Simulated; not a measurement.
# VRh3, r2SCAN: a self-consistent calculation at fixed positions

Program: an electronic-structure code (development build), plane waves with its own PAW datasets. The cell is strained, with displaced atoms. It was generated, and needn't be a real material.

## Input

Lengths are in Å, energies in eV and positions fractional. Keys for the starting density, mixing and convergence are left out.

```yaml
crystal:
  lattice:
    - [3.865734, -0.002443, -0.002925]
    - [-0.002443, 3.868521, -0.002581]
    - [-0.002925, -0.002581, 3.868936]
  atoms:
    - { symbol: V, position: [0.008894, 0.043849, 0.991475] }
    - { symbol: Rh, position: [0.949285, 0.49879, 0.450313] }
    - { symbol: Rh, position: [0.506107, 0.993138, 0.482043] }
    - { symbol: Rh, position: [0.528918, 0.477418, 0.01878] }
kpoints:
  mp_grid: { grid: [5, 5, 5], shift: [0.0, 0.0, 0.0] }
magnetization:
  spin_polarized: false
scf:
  occupations: { method: fermi_dirac }
  lower_state_search: "off"
hamiltonian:
  pseudopotentials: { kind: paw }
  xc: r2scan
basis:
  ecutwfc: 500
```

## Result

- Free energy: -22163.5149 eV per cell, -5540.8787 eV per atom (its zero depends on the PAW datasets)
- Energy extrapolated to zero smearing: -22163.4562 eV per cell
- Valence electrons: 64
- k-points at the start of the run: 63
- Spin: not polarised

Electrons near each atom are the smooth valence density's integral over a sphere (radii in Å: V 1.40, Rh 1.40). The spheres may overlap, only waves up to 11 Å⁻¹ are summed, and the values aren't ionic charges.

| Atom | Electrons |
|---|---|
| V 1 | 12.22 |
| Rh 2 | 16.54 |
| Rh 3 | 16.41 |
| Rh 4 | 16.53 |

Long-wave Fourier components of the smooth valence density, as the integral over the cell of the density times exp(-iG·r), in electrons:

| h k l | d, Å | Re | Im |
|---|---|---|---|
| 0 0 1 | 3.869 | -2.45 | -6.34 |
| 0 1 0 | 3.869 | -3.27 | -4.03 |
| 1 0 0 | 3.866 | -3.48 | 6.23 |
| 0 1 -1 | 2.737 | -2.68 | -7.32 |
| 1 0 -1 | 2.737 | -2.27 | -1.72 |
| 1 -1 0 | 2.736 | -2.36 | -3.64 |
| 0 1 1 | 2.734 | -2.72 | -0.41 |
| 1 1 0 | 2.733 | -2.06 | -6.11 |
| 1 0 1 | 2.732 | 0.14 | -2.19 |
| 1 1 -1 | 2.234 | 29.1 | -2.52 |
| 1 -1 -1 | 2.234 | 29.2 | -2.04 |
| 1 -1 1 | 2.234 | 27.2 | 3.17 |
| 1 1 1 | 2.230 | 27.6 | 2.57 |
| 0 0 2 | 1.935 | 22.7 | 4.19 |

This state isn't known to be the ground state.
